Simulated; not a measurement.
# Ni2Si2U, PBE: a self-consistent calculation at fixed positions

Program: an electronic-structure code (development build), plane waves with its own PAW datasets. The cell matches entry 1537975 of the Crystallography Open Database, at 1.034 times its volume per atom.

## Input

Lengths are in Å, energies in eV and positions fractional. Keys for the starting density, mixing and convergence are left out.

```yaml
crystal:
  lattice:
    - [-2.00737869, 2.00737869, 4.81529172]
    - [2.00737869, -2.00737869, 4.81529172]
    - [2.00737869, 2.00737869, -4.81529172]
  symmetry: { detect: false, time_reversal: true }
  atoms:
    - { symbol: Ni, position: [0.75, 0.25, 0.5], spin: 2.0 }
    - { symbol: Ni, position: [0.25, 0.75, 0.5], spin: 2.0 }
    - { symbol: Si, position: [0.372, 0.372, 0.0] }
    - { symbol: Si, position: [0.628, 0.628, 0.0] }
    - { symbol: U, position: [0.0, 0.0, 0.0], spin: -2.0 }
kpoints:
  mp_grid: { grid: [5, 5, 6], shift: [0.0, 0.0, 0.5] }
magnetization:
  spin_polarized: true
scf:
  occupations: { method: fermi_dirac, width: 0.1396 }
  lower_state_search: "off"
hamiltonian:
  pseudopotentials: { kind: paw }
  xc: pbe
basis:
  ecutwfc: 420
```

## Result

- Free energy: -27044.7726 eV per cell, -5408.9545 eV per atom (its zero depends on the PAW datasets)
- Energy extrapolated to zero smearing: -27044.5059 eV per cell
- Valence electrons: 58
- k-points at the start of the run: 75
- Spin: collinear
- Total spin moment of the cell: about -1.9 μB

Electrons near each atom are the smooth valence density's integral over a sphere (radii in Å: Ni 1.38, Si 1.40, U 1.40). The spheres may overlap, only waves up to 11 Å⁻¹ are summed, and the values aren't ionic charges. The spin moments are the program's own, from other spheres that don't overlap.

| Atom | Electrons | Spin moment, μB |
|---|---|---|
| Ni 1 | 17.95 | 0.00 |
| Ni 2 | 17.95 | 0.00 |
| Si 3 | 3.73 | 0.01 |
| Si 4 | 3.73 | 0.01 |
| U 5 | 10.83 | -1.76 |

Long-wave Fourier components of the smooth valence density, as the integral over the cell of the density times exp(-iG·r), in electrons:

| h k l | d, Å | Re | Im |
|---|---|---|---|
| 1 1 -1 | 4.815 | -22.7 | 0.00 |
| 0 1 0 | 3.706 | 4.88 | 0.00 |
| 0 1 -1 | 3.706 | 4.88 | 0.00 |
| 1 0 0 | 3.706 | 4.88 | 0.00 |
| 1 0 -1 | 3.706 | 4.88 | 0.00 |
| 1 -1 0 | 2.839 | -19.9 | 0.00 |
| 0 0 1 | 2.839 | -19.9 | 0.00 |
| 1 2 -1 | 2.507 | 4.64 | 0.00 |
| 1 2 -2 | 2.507 | 4.64 | 0.00 |
| 2 1 -2 | 2.507 | 4.64 | 0.00 |
| 2 1 -1 | 2.507 | 4.64 | 0.00 |
| 0 2 -1 | 2.446 | 27.8 | 0.00 |
| 1 1 0 | 2.446 | 27.8 | 0.00 |
| 1 1 -2 | 2.446 | 27.8 | 0.00 |

This state isn't known to be the ground state. An open f shell has many self-consistent states, and a run often ends in a higher one.
